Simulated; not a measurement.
# NaNbO3, a composed functional: a self-consistent calculation at fixed positions

Program: an electronic-structure code (development build), plane waves with its own PAW datasets. The cell is strained, with displaced atoms. It was generated, and needn't be a real material.

## Input

Lengths are in Å, energies in eV and positions fractional. Keys for the starting density, mixing and convergence are left out.

```yaml
crystal:
  lattice:
    - [3.909399, -0.008391, 0.007947]
    - [-0.008391, 3.91539, -0.006062]
    - [0.007947, -0.006062, 3.91024]
  atoms:
    - { symbol: Na, position: [0.997794, 0.961748, 0.012483] }
    - { symbol: Nb, position: [0.501016, 0.514131, 0.500017] }
    - { symbol: O, position: [0.492437, 0.493688, 0.011297] }
    - { symbol: O, position: [0.988476, 0.498605, 0.469981] }
    - { symbol: O, position: [0.493637, 0.991494, 0.481717] }
kpoints:
  mp_grid: { grid: [3, 3, 3], shift: [0, 0, 0] }
magnetization:
  spin_polarized: false
scf:
  occupations: { method: gaussian, width: 0.0513 }
hamiltonian:
  pseudopotentials: { kind: paw }
  xc: { preset: r2scan0, exx: 0.072 }
basis:
  ecutwfc: 500
```

## Result

The hybrid ran on the mesh above. Its free energy and density were then corrected to a 5×5×5 mesh, by adding the change that an r2SCAN run showed between the two meshes.

- Free energy: -7762.8432 eV per cell, -1552.5686 eV per atom (its zero depends on the PAW datasets)
- Valence electrons: 40
- k-points at the start of the run: 14
- Spin: not polarised

Electrons near each atom are the smooth valence density's integral over a sphere (radii in Å: Na 1.40, Nb 1.40, O 0.95). The spheres may overlap, only waves up to 11 Å⁻¹ are summed, and the values aren't ionic charges.

| Atom | Electrons |
|---|---|
| Na 1 | 8.23 |
| Nb 2 | 12.24 |
| O 3 | 5.84 |
| O 4 | 5.84 |
| O 5 | 5.84 |

Long-wave Fourier components of the smooth valence density, as the integral over the cell of the density times exp(-iG·r), in electrons:

| h k l | d, Å | Re | Im |
|---|---|---|---|
| 0 1 0 | 3.915 | -6.37 | 2.53 |
| 0 0 1 | 3.910 | -6.08 | -2.53 |
| 1 0 0 | 3.909 | -6.17 | 0.09 |
| 1 -1 0 | 2.772 | 7.94 | -1.13 |
| 0 1 -1 | 2.771 | 7.72 | 0.48 |
| 1 0 1 | 2.770 | 8.19 | -0.82 |
| 0 1 1 | 2.763 | 7.97 | 0.73 |
| 1 1 0 | 2.760 | 7.87 | 0.63 |
| 1 0 -1 | 2.759 | 8.10 | 0.21 |
| 1 -1 1 | 2.267 | 11.5 | -1.12 |
| 1 -1 -1 | 2.256 | 11.8 | -1.84 |
| 1 1 1 | 2.256 | 11.6 | 3.21 |
| 1 1 -1 | 2.254 | 11.5 | 2.47 |
| 0 2 0 | 1.958 | 17.1 | 2.43 |

This state isn't known to be the ground state.
